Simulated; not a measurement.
# SnMnN6, a composed functional: a self-consistent calculation at fixed positions

Program: an electronic-structure code (development build), plane waves with its own PAW datasets. The cell is a known structure type with other elements put in, then strained and with its atoms displaced. It was generated, and needn't be a real material.

## Input

Lengths are in Å, energies in eV and positions fractional. Keys for the starting density, mixing and convergence are left out.

```yaml
crystal:
  lattice:
    - [2.654921, 4.54822, -0.001221]
    - [-2.602972, 4.518227, 0.002348]
    - [-0.020425, -3.021582, 4.619188]
  atoms:
    - { symbol: Sn, position: [0.008962, 0.993219, 0.001358] }
    - { symbol: Mn, position: [0.508944, 0.483112, 0.51076] }
    - { symbol: "N", position: [0.399039, 0.818702, 0.192824] }
    - { symbol: "N", position: [0.023026, 0.451382, 0.314801] }
    - { symbol: "N", position: [0.803547, 0.018591, 0.253387] }
    - { symbol: "N", position: [0.569243, 0.19262, 0.775135] }
    - { symbol: "N", position: [0.975319, 0.61514, 0.768357] }
    - { symbol: "N", position: [0.223602, 0.942965, 0.761595] }
kpoints:
  mp_grid: { grid: [4, 4, 4], shift: [0.0, 0.5, 0.0] }
magnetization:
  spin_polarized: false
scf:
  occupations: { method: fermi_dirac, width: 0.024 }
  lower_state_search: "off"
hamiltonian:
  pseudopotentials: { kind: paw }
  xc: { exchange: r2scan, correlation: pbe }
basis:
  ecutwfc: 500
```

## Result

- Free energy: -12221.8153 eV per cell, -1527.7269 eV per atom (its zero depends on the PAW datasets)
- Energy extrapolated to zero smearing: -12221.8051 eV per cell
- Valence electrons: 59
- k-points at the start of the run: 32
- Spin: not polarised

Electrons near each atom are the smooth valence density's integral over a sphere (radii in Å: Sn 1.40, Mn 1.40, N 1.02). The spheres may overlap, only waves up to 11 Å⁻¹ are summed, and the values aren't ionic charges.

| Atom | Electrons |
|---|---|
| Sn 1 | 13.81 |
| Mn 2 | 13.74 |
| N 3 | 4.60 |
| N 4 | 4.29 |
| N 5 | 4.38 |
| N 6 | 4.38 |
| N 7 | 4.58 |
| N 8 | 4.43 |

Long-wave Fourier components of the smooth valence density, as its integral over the cell times exp(-iG·r), in electrons:

| h k l | d, Å | Re | Im |
|---|---|---|---|
| 0 0 1 | 4.620 | -0.58 | 1.33 |
| 1 0 0 | 4.340 | 1.18 | -0.73 |
| 1 1 -1 | 4.308 | 3.23 | -2.11 |
| 0 1 0 | 4.304 | 2.25 | 1.51 |
| 1 0 -1 | 3.817 | 15.8 | -0.08 |
| 1 1 0 | 3.794 | 18.6 | 2.10 |
| 0 1 -1 | 3.787 | 21.4 | 3.99 |
| 1 0 1 | 2.760 | 17.1 | -2.79 |
| 0 1 1 | 2.753 | 20.0 | 1.88 |
| 1 1 -2 | 2.752 | 20.8 | 2.73 |
| 2 1 -1 | 2.633 | 9.30 | 0.04 |
| 1 -1 0 | 2.629 | 7.53 | -3.87 |
| 1 2 -1 | 2.607 | 10.3 | 2.15 |
| 1 0 -2 | 2.371 | -2.93 | -4.07 |

This state isn't known to be the ground state.
